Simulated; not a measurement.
# O3Cu2Se4, PBE with spin-orbit coupling: a self-consistent calculation at fixed positions

Program: an electronic-structure code (development build), plane waves with its own PAW datasets. The cell is a known structure type with other elements put in, at an estimated volume. It was generated, and needn't be a real material.

## Input

Lengths are in Å, energies in eV and positions fractional. Keys for the starting density, mixing and convergence are left out.

```yaml
crystal:
  lattice:
    - [0.0, 3.234338, 0.0]
    - [5.789907, -1.617169, 0.0]
    - [-1.67912, 1.617169, -7.385642]
  atoms:
    - { symbol: O, position: [0.0, 0.5, 0.5] }
    - { symbol: O, position: [0.362, 0.592, 0.868] }
    - { symbol: O, position: [0.638, 0.408, 0.132] }
    - { symbol: Cu, position: [0.1609, 0.0489, 0.7271] }
    - { symbol: Cu, position: [0.8391, 0.9511, 0.2729] }
    - { symbol: Se, position: [0.5671, 0.79, 0.6558] }
    - { symbol: Se, position: [0.4329, 0.21, 0.3442] }
    - { symbol: Se, position: [0.2564, 0.6917, 0.1789] }
    - { symbol: Se, position: [0.7436, 0.3083, 0.8211] }
kpoints:
  mp_grid: { grid: [6, 3, 3], shift: [0.0, 0.5, 0.0] }
magnetization:
  noncollinear: true
  spin_orbit: true
scf:
  occupations: { method: fermi_dirac }
hamiltonian:
  pseudopotentials: { kind: paw_fr }
  xc: pbe
basis:
  ecutwfc: 420
```

## Result

- Free energy: -36818.1992 eV per cell, -4090.9110 eV per atom (its zero depends on the PAW datasets)
- Energy extrapolated to zero smearing: -36818.0988 eV per cell
- Valence electrons: 120
- k-points at the start of the run: 28
- Spin: spinor wavefunctions, with every site's spin moment under 0.01 μB

Electrons near each atom are the smooth valence density's integral over a sphere (radii in Å: O 0.95, Cu 1.40, Se 1.40). The spheres may overlap, only waves up to 11 Å⁻¹ are summed, and the values aren't ionic charges.

| Atom | Electrons |
|---|---|
| O 1 | 5.36 |
| O 2 | 5.44 |
| O 3 | 5.44 |
| Cu 4 | 19.43 |
| Cu 5 | 19.43 |
| Se 6 | 15.12 |
| Se 7 | 15.12 |
| Se 8 | 15.07 |
| Se 9 | 15.07 |

Long-wave Fourier components of the smooth valence density, as its integral over the cell times exp(-iG·r), in electrons:

| h k l | d, Å | Re | Im |
|---|---|---|---|
| 0 0 1 | 7.386 | -6.93 | 0.00 |
| 0 1 0 | 5.646 | 15.4 | 0.00 |
| 0 1 -1 | 5.059 | -20.2 | 0.00 |
| 0 1 1 | 4.071 | -5.78 | 0.00 |
| 0 0 2 | 3.693 | -50.4 | 0.00 |
| 0 1 -2 | 3.462 | -59.4 | 0.00 |
| 1 0 0 | 3.081 | -6.46 | 0.00 |
| 1 -1 1 | 3.081 | -6.46 | 0.00 |
| 1 0 1 | 3.006 | 2.61 | 0.00 |
| 1 -1 0 | 3.006 | 2.61 | 0.00 |
| 0 2 -1 | 2.857 | -2.77 | 0.00 |
| 0 2 0 | 2.823 | -3.00 | 0.00 |
| 0 1 2 | 2.817 | -0.19 | 0.00 |
| 1 0 -1 | 2.705 | -2.63 | 0.00 |

This state isn't known to be the ground state.
